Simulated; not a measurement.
# La4Co4O6Se4, PBE +U: a self-consistent calculation at fixed positions

Program: an electronic-structure code (development build), plane waves with its own PAW datasets. The cell matches entry 4103719 of the Crystallography Open Database, at 1.048 times its volume per atom.

## Input

Lengths are in Å, energies in eV and positions fractional. Keys for the starting density, mixing and convergence are left out.

```yaml
crystal:
  lattice:
    - [0.0, 4.11589094, 0.0]
    - [2.05794547, -2.05794547, 9.3171641]
    - [-4.11589094, 0.0, 18.6343282]
  atoms:
    - { symbol: La, position: [0.341555, 0.68311, 0.341555] }
    - { symbol: La, position: [0.841555, 0.68311, 0.841555] }
    - { symbol: La, position: [0.158445, 0.31689, 0.158445] }
    - { symbol: La, position: [0.658445, 0.31689, 0.658445] }
    - { symbol: Co, position: [0.25, 0.5, 0.75] }
    - { symbol: Co, position: [0.75, 0.5, 0.25] }
    - { symbol: Co, position: [0.0, 0.0, 0.5] }
    - { symbol: Co, position: [0.5, 0.0, 0.0] }
    - { symbol: O, position: [0.375, 0.75, 0.875] }
    - { symbol: O, position: [0.875, 0.75, 0.375] }
    - { symbol: O, position: [0.125, 0.25, 0.625] }
    - { symbol: O, position: [0.625, 0.25, 0.125] }
    - { symbol: O, position: [0.25, 0.5, 0.25] }
    - { symbol: O, position: [0.75, 0.5, 0.75] }
    - { symbol: Se, position: [0.047585, 0.09517, 0.047585] }
    - { symbol: Se, position: [0.547585, 0.09517, 0.547585] }
    - { symbol: Se, position: [0.452415, 0.90483, 0.452415] }
    - { symbol: Se, position: [0.952415, 0.90483, 0.952415] }
kpoints:
  mp_grid: { grid: [5, 5, 3], shift: [0.0, 0.5, 0.5] }
magnetization:
  spin_polarized: true
scf:
  occupations: { method: fermi_dirac }
hamiltonian:
  pseudopotentials: { kind: paw }
  xc: pbe
  hubbard:
    projectors: all-electron-ortho-atomic
    sites:
      - { species: Co, l: d, u_eff: 4.22 }
      - { species: O, l: p, u_eff: 6.08 }
basis:
  ecutwfc: 420
```

## Result

- Free energy: -70785.0736 eV per cell, -3932.5041 eV per atom (its zero depends on the PAW datasets)
- Energy extrapolated to zero smearing: -70785.0736 eV per cell
- Valence electrons: 212
- k-points at the start of the run: 38 (the crystal's symmetry wasn't imposed)
- Spin: collinear

Electrons near each atom are the smooth valence density's integral over a sphere (radii in Å: La 1.40, Co 1.39, O 0.95, Se 1.40). The spheres may overlap, only waves up to 11 Å⁻¹ are summed, and the values aren't ionic charges. The spin moments are the program's own, from other spheres that don't overlap.

| Atom | Electrons | Spin moment, μB |
|---|---|---|
| La 1 | 8.12 | 0.00 |
| La 2 | 8.12 | 0.00 |
| La 3 | 8.12 | 0.00 |
| La 4 | 8.12 | 0.00 |
| Co 5 | 16.21 | -2.50 |
| Co 6 | 16.21 | -2.50 |
| Co 7 | 16.21 | 2.50 |
| Co 8 | 16.21 | 2.50 |
| O 9 | 5.77 | 0.00 |
| O 10 | 5.77 | 0.00 |
| O 11 | 5.77 | 0.00 |
| O 12 | 5.77 | 0.00 |
| O 13 | 5.76 | 0.00 |
| O 14 | 5.76 | 0.00 |
| Se 15 | 15.16 | 0.00 |
| Se 16 | 15.16 | 0.00 |
| Se 17 | 15.16 | 0.00 |
| Se 18 | 15.16 | 0.00 |

Long-wave Fourier components of the smooth valence density, as its integral over the cell times exp(-iG·r), in electrons:

| h k l | d, Å | Re | Im |
|---|---|---|---|
| 0 1 2 | 9.317 | 50.0 | 0.00 |
| 0 2 4 | 4.659 | 49.2 | 0.00 |
| 0 0 2 | 4.019 | 22.2 | 0.00 |
| 0 1 0 | 4.019 | 22.2 | 0.00 |
| 1 0 1 | 4.019 | 22.2 | 0.00 |
| 1 -1 -1 | 4.019 | 22.2 | 0.00 |
| 0 1 4 | 3.431 | -1.58 | 0.00 |
| 0 2 2 | 3.431 | -1.58 | 0.00 |
| 1 1 3 | 3.431 | -1.58 | 0.00 |
| 1 -2 -3 | 3.431 | -1.58 | 0.00 |
| 0 3 6 | 3.106 | 14.5 | 0.00 |
| 1 0 -1 | 2.910 | -0.10 | 0.00 |
| 1 -1 1 | 2.910 | -0.10 | 0.00 |
| 1 0 3 | 2.778 | -15.6 | 0.00 |

This state isn't known to be the ground state.
